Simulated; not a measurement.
# Pd4Sb4Se4, PBE: a self-consistent calculation at fixed positions

Program: an electronic-structure code (development build), plane waves with its own PAW datasets. The cell is a crystal's, with a point defect. It was generated, and needn't be a real material.

## Input

Lengths are in Å, energies in eV and positions fractional. Keys for the starting density, mixing and convergence are left out.

```yaml
crystal:
  lattice:
    - [6.350632, -0.005691, -0.031677]
    - [-0.005691, 6.366316, -0.000658]
    - [-0.031677, -0.000658, 6.373496]
  atoms:
    - { symbol: Pd, position: [0.998154, 0.017064, 0.004519] }
    - { symbol: Pd, position: [0.512966, 0.026041, 0.501768] }
    - { symbol: Pd, position: [0.493512, 0.503634, 0.014995] }
    - { symbol: Pd, position: [0.990516, 0.481715, 0.510352] }
    - { symbol: Sb, position: [0.627035, 0.628537, 0.619149] }
    - { symbol: Sb, position: [0.860206, 0.375974, 0.133354] }
    - { symbol: Sb, position: [0.127152, 0.907426, 0.360511] }
    - { symbol: Se, position: [0.379502, 0.098366, 0.868301] }
    - { symbol: Sb, position: [0.382444, 0.39299, 0.369744] }
    - { symbol: Se, position: [0.131413, 0.608658, 0.892852] }
    - { symbol: Se, position: [0.894383, 0.128164, 0.626562] }
    - { symbol: Se, position: [0.613663, 0.893536, 0.124284] }
kpoints:
  mp_grid: { grid: [3, 3, 3], shift: [0.5, 0.0, 0.5] }
magnetization:
  spin_polarized: false
scf:
  occupations: { method: fermi_dirac }
  lower_state_search: "off"
hamiltonian:
  pseudopotentials: { kind: paw }
  xc: pbe
basis:
  ecutwfc: 420
```

## Result

- Free energy: -75708.7166 eV per cell, -6309.0597 eV per atom (its zero depends on the PAW datasets)
- Energy extrapolated to zero smearing: -75708.6242 eV per cell
- Valence electrons: 196
- k-points at the start of the run: 14
- Spin: not polarised

Electrons near each atom are the smooth valence density's integral over a sphere (radii in Å: Pd 1.40, Sb 1.40, Se 1.40). The spheres may overlap, only waves up to 11 Å⁻¹ are summed, and the values aren't ionic charges.

| Atom | Electrons |
|---|---|
| Pd 1 | 17.42 |
| Pd 2 | 17.42 |
| Pd 3 | 17.47 |
| Pd 4 | 17.46 |
| Sb 5 | 13.16 |
| Sb 6 | 13.11 |
| Sb 7 | 13.07 |
| Se 8 | 14.88 |
| Sb 9 | 13.29 |
| Se 10 | 14.94 |
| Se 11 | 15.06 |
| Se 12 | 14.88 |

Long-wave Fourier components of the smooth valence density, as its integral over the cell times exp(-iG·r), in electrons:

| h k l | d, Å | Re | Im |
|---|---|---|---|
| 0 0 1 | 6.373 | 3.12 | -1.19 |
| 0 1 0 | 6.366 | 4.09 | -7.26 |
| 1 0 0 | 6.350 | -1.52 | 0.85 |
| 1 0 -1 | 4.521 | -4.15 | -9.26 |
| 0 1 -1 | 4.505 | -0.42 | 5.21 |
| 0 1 1 | 4.504 | 1.69 | 6.85 |
| 1 -1 0 | 4.500 | -3.10 | 5.79 |
| 1 1 0 | 4.492 | 0.21 | -4.03 |
| 1 0 1 | 4.476 | -0.43 | -1.49 |
| 1 -1 -1 | 3.688 | 17.6 | 5.17 |
| 1 1 -1 | 3.684 | 19.7 | 7.79 |
| 1 -1 1 | 3.664 | 16.5 | -2.54 |
| 1 1 1 | 3.659 | 20.6 | -1.41 |
| 0 0 2 | 3.187 | 47.3 | -5.26 |

This state isn't known to be the ground state.
